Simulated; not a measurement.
# PbBa3O, PBE with spin-orbit coupling: a self-consistent calculation at fixed positions

Program: an electronic-structure code (development build), plane waves with its own PAW datasets. The cell is strained, with displaced atoms. It was generated, and needn't be a real material.

## Input

Lengths are in Å, energies in eV and positions fractional. Keys for the starting density, mixing and convergence are left out.

```yaml
crystal:
  lattice:
    - [5.349366, 0.027857, 0.008644]
    - [0.027857, 5.315337, 0.011894]
    - [0.008644, 0.011894, 5.4033]
  atoms:
    - { symbol: Pb, position: [0.013263, 0.986858, 0.974248] }
    - { symbol: Ba, position: [0.024079, 0.497193, 0.501159] }
    - { symbol: Ba, position: [0.496109, 0.989174, 0.518407] }
    - { symbol: Ba, position: [0.499435, 0.509183, 0.002695] }
    - { symbol: O, position: [0.482854, 0.482875, 0.480468] }
kpoints:
  mp_grid: { grid: [4, 4, 4], shift: [0.5, 0.5, 0.0] }
magnetization:
  noncollinear: true
  spin_orbit: true
scf:
  occupations: { method: fermi_dirac }
hamiltonian:
  pseudopotentials: { kind: paw_fr }
  xc: pbe
basis:
  ecutwfc: 420
```

## Result

- Free energy: -30379.6559 eV per cell, -6075.9312 eV per atom (its zero depends on the PAW datasets)
- Energy extrapolated to zero smearing: -30379.6393 eV per cell
- Valence electrons: 50
- k-points at the start of the run: 32
- Spin: spinor wavefunctions, with every site's spin moment under 0.01 μB

Electrons near each atom are the smooth valence density's integral over a sphere (radii in Å: Pb 1.40, Ba 1.40, O 0.95). The spheres may overlap, only waves up to 11 Å⁻¹ are summed, and the values aren't ionic charges.

| Atom | Electrons |
|---|---|
| Pb 1 | 12.16 |
| Ba 2 | 7.45 |
| Ba 3 | 7.43 |
| Ba 4 | 7.42 |
| O 5 | 5.64 |

Long-wave Fourier components of the smooth valence density, as its integral over the cell times exp(-iG·r), in electrons:

| h k l | d, Å | Re | Im |
|---|---|---|---|
| 0 0 1 | 5.403 | -0.99 | 1.88 |
| 1 0 0 | 5.349 | -0.99 | -2.79 |
| 0 1 0 | 5.315 | -0.93 | 1.06 |
| 1 0 1 | 3.808 | 9.52 | 2.33 |
| 0 1 1 | 3.797 | 9.24 | 4.09 |
| 1 0 -1 | 3.795 | 9.33 | -1.07 |
| 1 1 0 | 3.790 | 9.55 | 1.05 |
| 0 1 -1 | 3.781 | 9.68 | -1.39 |
| 1 -1 0 | 3.751 | 9.50 | -0.21 |
| 1 1 1 | 3.111 | 14.1 | -1.17 |
| 1 1 -1 | 3.095 | 13.6 | -1.54 |
| 1 -1 -1 | 3.083 | 13.3 | -1.96 |
| 1 -1 1 | 3.080 | 13.6 | -1.65 |
| 0 0 2 | 2.702 | 18.7 | 2.38 |

This state isn't known to be the ground state.
